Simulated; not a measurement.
# BeCo, r2SCAN: a self-consistent calculation at fixed positions

Program: an electronic-structure code (development build), plane waves with its own PAW datasets. The cell matches entry 9008806 of the Crystallography Open Database, at 0.972 times its volume per atom.

## Input

Lengths are in Å, energies in eV and positions fractional. Keys for the starting density, mixing and convergence are left out.

```yaml
crystal:
  lattice:
    - [2.58141255, 0.0, 0.0]
    - [0.0, 2.58141255, 0.0]
    - [0.0, 0.0, 2.58141255]
  atoms:
    - { symbol: Be, position: [0.0, 0.0, 0.0] }
    - { symbol: Co, position: [0.5, 0.5, 0.5] }
kpoints:
  mp_grid: { grid: [7, 7, 7], shift: [0.5, 0.5, 0.5] }
magnetization:
  spin_polarized: false
scf:
  occupations: { method: fermi_dirac, width: 0.0396 }
  lower_state_search: "off"
hamiltonian:
  pseudopotentials: { kind: paw }
  xc: r2scan
basis:
  ecutwfc: 500
```

## Result

- Free energy: -5225.1927 eV per cell, -2612.5963 eV per atom (its zero depends on the PAW datasets)
- Energy extrapolated to zero smearing: -5225.1818 eV per cell
- Valence electrons: 19
- k-points at the start of the run: 20
- Spin: not polarised

Electrons near each atom are the smooth valence density's integral over a sphere (radii in Å: Be 1.31, Co 1.39). The spheres may overlap, only waves up to 11 Å⁻¹ are summed, and the values aren't ionic charges.

| Atom | Electrons |
|---|---|
| Be 1 | 2.70 |
| Co 2 | 17.27 |

Long-wave Fourier components of the smooth valence density, as its integral over the cell times exp(-iG·r), in electrons:

| h k l | d, Å | Re | Im |
|---|---|---|---|
| 0 0 1 | 2.581 | -11.2 | 0.00 |
| 0 1 0 | 2.581 | -11.2 | 0.00 |
| 1 0 0 | 2.581 | -11.2 | 0.00 |
| 0 1 1 | 1.825 | 8.75 | 0.00 |
| 0 1 -1 | 1.825 | 8.75 | 0.00 |
| 1 0 1 | 1.825 | 8.75 | 0.00 |
| 1 0 -1 | 1.825 | 8.75 | 0.00 |
| 1 1 0 | 1.825 | 8.75 | 0.00 |
| 1 -1 0 | 1.825 | 8.75 | 0.00 |
| 1 1 1 | 1.490 | -7.12 | 0.00 |
| 1 1 -1 | 1.490 | -7.12 | 0.00 |
| 1 -1 1 | 1.490 | -7.12 | 0.00 |
| 1 -1 -1 | 1.490 | -7.12 | 0.00 |
| 0 0 2 | 1.291 | 5.65 | 0.00 |

This state isn't known to be the ground state.
